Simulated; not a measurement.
# Te2Ni6O12, PBE +U: a self-consistent calculation at fixed positions

Program: an electronic-structure code (development build), plane waves with its own PAW datasets. The cell is a slab in vacuum. It was generated, and needn't be a real material.

## Input

Lengths are in Å, energies in eV and positions fractional. Keys for the starting density, mixing and convergence are left out.

```yaml
crystal:
  lattice:
    - [5.205607, 0.0, 0.0]
    - [-2.749987, 4.646396, 0.0]
    - [0.0, 0.0, 25.02241415]
  atoms:
    - { symbol: Te, position: [0.295953, 0.317511, 0.40924611] }
    - { symbol: Te, position: [0.669711, 0.031513, 0.57741078] }
    - { symbol: Ni, position: [0.993261, 0.676648, 0.49297841], spin: 2.0 }
    - { symbol: Ni, position: [0.356077, 0.415571, 0.66030456], spin: -2.0 }
    - { symbol: Ni, position: [0.587006, 0.86969, 0.44411984], spin: -2.0 }
    - { symbol: Ni, position: [0.936279, 0.601917, 0.61185872], spin: 2.0 }
    - { symbol: O, position: [0.458123, 0.243383, 0.33969544] }
    - { symbol: O, position: [0.827825, 0.971148, 0.51278759] }
    - { symbol: O, position: [0.870016, 0.14813, 0.3960249] }
    - { symbol: O, position: [0.238698, 0.885252, 0.56053336] }
    - { symbol: O, position: [0.334047, 0.039077, 0.4577085] }
    - { symbol: O, position: [0.680627, 0.76438, 0.63007184] }
    - { symbol: Ni, position: [0.912417, 0.508494, 0.35931044], spin: 2.0 }
    - { symbol: Ni, position: [0.266968, 0.234448, 0.52790525], spin: -2.0 }
    - { symbol: O, position: [0.74513, 0.601099, 0.42984678] }
    - { symbol: O, position: [0.107686, 0.325833, 0.59349844] }
    - { symbol: O, position: [0.330295, 0.683059, 0.37580996] }
    - { symbol: O, position: [0.706639, 0.407194, 0.54349834] }
    - { symbol: O, position: [0.250712, 0.517486, 0.47910415] }
    - { symbol: O, position: [0.631178, 0.253418, 0.64497879] }
kpoints:
  mp_grid: { grid: [4, 4, 1], shift: [0.5, 0.5, 0.0] }
magnetization:
  spin_polarized: true
scf:
  occupations: { method: cold, width: 0.0385 }
hamiltonian:
  pseudopotentials: { kind: paw }
  xc: pbe
  hubbard:
    sites: [{ species: Ni, l: d, u_eff: 4.65 }]
    projectors: all-electron-ortho-atomic
efield:
  axis: 3
  dipole_correction: true
  amplitude: 0.202
basis:
  ecutwfc: 420
```

## Result

- Free energy: -55781.6964 eV per cell, -2789.0848 eV per atom (its zero depends on the PAW datasets)
- Energy extrapolated to zero smearing: -55781.6961 eV per cell
- Valence electrons: 212
- k-points at the start of the run: 8
- Spin: collinear

Electrons near each atom are the smooth valence density's integral over a sphere (radii in Å: Te 1.40, Ni 1.38, O 0.95). The spheres may overlap, only waves up to 11 Å⁻¹ are summed, and the values aren't ionic charges. The spin moments are the program's own, from other spheres that don't overlap.

| Atom | Electrons | Spin moment, μB |
|---|---|---|
| Te 1 | 14.56 | 0.00 |
| Te 2 | 14.66 | 0.00 |
| Ni 3 | 17.91 | 1.61 |
| Ni 4 | 17.23 | -1.53 |
| Ni 5 | 18.07 | -1.54 |
| Ni 6 | 17.82 | 1.53 |
| O 7 | 5.49 | 0.14 |
| O 8 | 5.75 | -0.04 |
| O 9 | 5.71 | 0.04 |
| O 10 | 5.73 | 0.01 |
| O 11 | 5.71 | -0.03 |
| O 12 | 5.71 | -0.03 |
| Ni 13 | 17.32 | 1.57 |
| Ni 14 | 17.93 | -1.61 |
| O 15 | 5.70 | 0.06 |
| O 16 | 5.70 | -0.06 |
| O 17 | 5.63 | 0.06 |
| O 18 | 5.71 | 0.10 |
| O 19 | 5.72 | -0.02 |
| O 20 | 5.63 | -0.03 |

Long-wave Fourier components of the smooth valence density, as its integral over the cell times exp(-iG·r), in electrons:

| h k l | d, Å | Re | Im |
|---|---|---|---|
| 0 0 1 | 25.022 | -174 | 6.68 |
| 0 0 2 | 12.511 | 83.7 | -6.94 |
| 0 0 3 | 8.341 | 1.09 | 0.65 |
| 0 0 4 | 6.256 | -37.4 | 6.16 |
| 0 0 5 | 5.005 | 23.4 | -7.55 |
| 0 1 0 | 4.646 | -29.8 | -6.94 |
| 1 -1 0 | 4.602 | 2.16 | -8.58 |
| 0 1 1 | 4.568 | 19.5 | -0.71 |
| 0 1 -1 | 4.568 | 12.4 | 3.50 |
| 1 -1 1 | 4.527 | -2.42 | 17.5 |
| 1 -1 -1 | 4.527 | -0.42 | -5.10 |
| 1 0 0 | 4.480 | 1.85 | -2.40 |
| 1 0 1 | 4.410 | -3.58 | -1.40 |
| 1 0 -1 | 4.410 | -4.85 | 5.95 |

This state isn't known to be the ground state.
